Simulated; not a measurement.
# YB2Ru3, a composed functional: a self-consistent calculation at fixed positions

Program: an electronic-structure code (development build), plane waves with its own PAW datasets. The cell is disordered. It was generated, and needn't be a real material.

## Input

Lengths are in Å, energies in eV and positions fractional. Keys for the starting density, mixing and convergence are left out.

```yaml
crystal:
  lattice:
    - [4.509805, 0.895734, 0.517536]
    - [-0.091894, 4.376307, 0.064906]
    - [0.5293, -0.294025, 4.521835]
  atoms:
    - { symbol: "Y", position: [0.188826, 0.622879, 0.669828] }
    - { symbol: B, position: [0.539205, 0.691038, 0.018073] }
    - { symbol: B, position: [0.97809, 0.16994, 0.78884] }
    - { symbol: Ru, position: [0.222524, 0.089054, 0.276538] }
    - { symbol: Ru, position: [0.697256, 0.301505, 0.240262] }
    - { symbol: Ru, position: [0.552894, 0.062132, 0.730885] }
kpoints:
  mp_grid: { grid: [4, 4, 4], shift: [0.0, 0.5, 0.5] }
magnetization:
  spin_polarized: false
scf:
  occupations: { method: fermi_dirac }
  lower_state_search: "off"
hamiltonian:
  pseudopotentials: { kind: paw }
  xc: { exchange: rpw86, correlation: lda }
basis:
  ecutwfc: 420
```

## Result

- Free energy: -22165.0422 eV per cell, -3694.1737 eV per atom (its zero depends on the PAW datasets)
- Energy extrapolated to zero smearing: -22164.9675 eV per cell
- Valence electrons: 65
- k-points at the start of the run: 32
- Spin: not polarised

Electrons near each atom are the smooth valence density's integral over a sphere (radii in Å: Y 1.40, B 1.15, Ru 1.40). The spheres may overlap, only waves up to 11 Å⁻¹ are summed, and the values aren't ionic charges.

| Atom | Electrons |
|---|---|
| Y 1 | 9.24 |
| B 2 | 2.86 |
| B 3 | 2.94 |
| Ru 4 | 15.44 |
| Ru 5 | 15.46 |
| Ru 6 | 15.46 |

Long-wave Fourier components of the smooth valence density, as the integral over the cell of the density times exp(-iG·r), in electrons:

| h k l | d, Å | Re | Im |
|---|---|---|---|
| 0 0 1 | 4.440 | -3.85 | -3.99 |
| 1 0 0 | 4.440 | -11.0 | -2.61 |
| 0 1 0 | 4.292 | 13.0 | -17.7 |
| 1 0 1 | 3.565 | -0.66 | 0.73 |
| 1 1 0 | 3.429 | 2.14 | -0.23 |
| 0 1 -1 | 3.239 | 12.1 | -1.50 |
| 0 1 1 | 2.952 | -13.4 | 1.22 |
| 1 1 1 | 2.854 | -16.2 | -13.4 |
| 1 0 -1 | 2.837 | -1.91 | 8.50 |
| 1 -1 0 | 2.828 | -13.5 | -8.65 |
| 1 -1 1 | 2.642 | -11.3 | -9.59 |
| 1 1 -1 | 2.592 | 17.2 | 6.79 |
| 0 0 2 | 2.220 | -21.8 | -3.03 |
| 2 0 0 | 2.220 | -7.67 | -13.2 |

This state isn't known to be the ground state.
